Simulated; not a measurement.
# O6Ti2Ba2, r2SCAN +U: a self-consistent calculation at fixed positions

Program: an electronic-structure code (development build), plane waves with its own PAW datasets. The cell matches entry 1542189 of the Crystallography Open Database, at 0.988 times its volume per atom.

## Input

Lengths are in Å, energies in eV and positions fractional. Keys for the starting density, mixing and convergence are left out.

```yaml
crystal:
  lattice:
    - [4.06578089, 0.0, 0.0]
    - [0.0, 4.06578089, 0.0]
    - [0.0, 0.0, 8.13156178]
  atoms:
    - { symbol: O, position: [0.0, 0.0, 0.25], spin: 0.0 }
    - { symbol: O, position: [0.0, 0.0, 0.75], spin: 0.0 }
    - { symbol: O, position: [0.5, 0.0, 0.0], spin: 0.0 }
    - { symbol: O, position: [0.5, 0.0, 0.5], spin: 0.0 }
    - { symbol: O, position: [0.0, 0.5, 0.0], spin: 0.0 }
    - { symbol: O, position: [0.0, 0.5, 0.5], spin: 0.0 }
    - { symbol: Ti, position: [0.5, 0.5, 0.25], spin: 1.0 }
    - { symbol: Ti, position: [0.5, 0.5, 0.75], spin: 1.0 }
    - { symbol: Ba, position: [0.0, 0.0, 0.0], spin: 0.0 }
    - { symbol: Ba, position: [0.0, 0.0, 0.5], spin: 0.0 }
kpoints:
  mp_grid: { grid: [5, 5, 3], shift: [0.5, 0.5, 0.0] }
magnetization:
  spin_polarized: true
scf:
  occupations: { method: methfessel_paxton, width: 0.2297 }
hamiltonian:
  pseudopotentials: { kind: paw }
  xc: r2scan
  hubbard:
    projectors: all-electron-ortho-atomic
    sites: [{ species: Ti, l: d, u_eff: 2.87 }]
basis:
  ecutwfc: 500
```

## Result

- Free energy: -20330.8777 eV per cell, -2033.0878 eV per atom (its zero depends on the PAW datasets)
- Energy extrapolated to zero smearing: -20330.8808 eV per cell
- Valence electrons: 80
- k-points at the start of the run: 38 (the crystal's symmetry wasn't imposed)
- Spin: collinear
- Total spin moment of the cell: about 5.1 μB

Electrons near each atom are the smooth valence density's integral over a sphere (radii in Å: O 0.95, Ti 1.40, Ba 1.40). The spheres may overlap, only waves up to 11 Å⁻¹ are summed, and the values aren't ionic charges. The spin moments are the program's own, from other spheres that don't overlap.

| Atom | Electrons | Spin moment, μB |
|---|---|---|
| O 1 | 5.79 | 0.19 |
| O 2 | 5.79 | 0.19 |
| O 3 | 5.78 | 0.06 |
| O 4 | 5.78 | 0.06 |
| O 5 | 5.78 | 0.06 |
| O 6 | 5.78 | 0.06 |
| Ti 7 | 10.23 | 1.82 |
| Ti 8 | 10.23 | 1.82 |
| Ba 9 | 8.69 | 0.10 |
| Ba 10 | 8.69 | 0.10 |

Long-wave Fourier components of the smooth valence density, as its integral over the cell times exp(-iG·r), in electrons:

| h k l | d, Å | Re | Im |
|---|---|---|---|
| 0 0 2 | 4.066 | 3.98 | 0.00 |
| 0 1 0 | 4.066 | 4.03 | 0.00 |
| 1 0 0 | 4.066 | 4.03 | 0.00 |
| 0 1 2 | 2.875 | 11.6 | 0.00 |
| 0 1 -2 | 2.875 | 11.6 | 0.00 |
| 1 0 2 | 2.875 | 11.6 | 0.00 |
| 1 0 -2 | 2.875 | 11.6 | 0.00 |
| 1 1 0 | 2.875 | 11.6 | 0.00 |
| 1 -1 0 | 2.875 | 11.6 | 0.00 |
| 1 1 2 | 2.347 | -30.2 | 0.00 |
| 1 1 -2 | 2.347 | -30.2 | 0.00 |
| 1 -1 2 | 2.347 | -30.2 | 0.00 |
| 1 -1 -2 | 2.347 | -30.2 | 0.00 |
| 0 0 4 | 2.033 | 31.1 | 0.00 |

This state isn't known to be the ground state.
